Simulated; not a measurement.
# O3Mn2K2, BLYP +U: a self-consistent calculation at fixed positions

Program: an electronic-structure code (development build), plane waves with its own PAW datasets. The cell is a known structure type with other elements put in, at an estimated volume. It was generated, and needn't be a real material.

## Input

Lengths are in Å, energies in eV and positions fractional. Keys for the starting density, mixing and convergence are left out.

```yaml
crystal:
  lattice:
    - [2.85098381, 1.64601654, 4.53769608]
    - [-2.85098381, 1.64601654, 4.53769608]
    - [0.0, -3.29203308, 4.53769608]
  atoms:
    - { symbol: O, position: [0.0, 0.0, 0.5] }
    - { symbol: O, position: [0.5, 0.0, 0.0] }
    - { symbol: O, position: [0.0, 0.5, 0.0] }
    - { symbol: Mn, position: [0.24013, 0.24013, 0.24013] }
    - { symbol: Mn, position: [0.75987, 0.75987, 0.75987] }
    - { symbol: K, position: [0.0, 0.0, 0.0] }
    - { symbol: K, position: [0.5, 0.5, 0.5] }
kpoints:
  mp_grid: { grid: [4, 4, 4], shift: [0.5, 0.5, 0.5] }
magnetization:
  spin_polarized: false
scf:
  occupations: { method: gaussian, width: 0.0607 }
  lower_state_search: "off"
hamiltonian:
  pseudopotentials: { kind: paw }
  xc: blyp
  hubbard:
    projectors: all-electron-ortho-atomic
    sites: [{ species: Mn, l: d, u_eff: 5.97 }]
basis:
  ecutwfc: 420
```

## Result

- Free energy: -12596.4090 eV per cell, -1799.4870 eV per atom (its zero depends on the PAW datasets)
- Energy extrapolated to zero smearing: -12596.3997 eV per cell
- Valence electrons: 66
- k-points at the start of the run: 10
- Spin: not polarised

Electrons near each atom are the smooth valence density's integral over a sphere (radii in Å: O 0.95, Mn 1.40, K 1.40). The spheres may overlap, only waves up to 11 Å⁻¹ are summed, and the values aren't ionic charges.

| Atom | Electrons |
|---|---|
| O 1 | 5.62 |
| O 2 | 5.62 |
| O 3 | 5.62 |
| Mn 4 | 14.77 |
| Mn 5 | 14.77 |
| K 6 | 7.89 |
| K 7 | 7.87 |

Eigenvalues of the Hubbard occupation matrices (for one spin):

- Mn 4 3d: 0.11 0.11 0.84 0.84 0.93
- Mn 5 3d: 0.11 0.11 0.84 0.84 0.93

Long-wave Fourier components of the smooth valence density, as its integral over the cell times exp(-iG·r), in electrons:

| h k l | d, Å | Re | Im |
|---|---|---|---|
| 1 0 0 | 4.642 | 7.10 | 0.00 |
| 0 1 0 | 4.642 | 7.10 | 0.00 |
| 0 0 1 | 4.642 | 7.10 | 0.00 |
| 1 1 1 | 4.538 | -21.1 | 0.00 |
| 1 1 0 | 3.997 | -16.3 | 0.00 |
| 0 1 1 | 3.997 | -16.3 | 0.00 |
| 1 0 1 | 3.997 | -16.3 | 0.00 |
| 0 1 -1 | 2.851 | 25.6 | 0.00 |
| 1 0 -1 | 2.851 | 25.6 | 0.00 |
| 1 -1 0 | 2.851 | 25.6 | 0.00 |
| 2 1 1 | 2.802 | 24.4 | 0.00 |
| 1 2 1 | 2.802 | 24.4 | 0.00 |
| 1 1 2 | 2.802 | 24.4 | 0.00 |
| 1 1 -1 | 2.429 | -10.4 | 0.00 |

A later search on this cell and these settings reached a state 21 meV per atom lower, so the state above isn't the ground state.
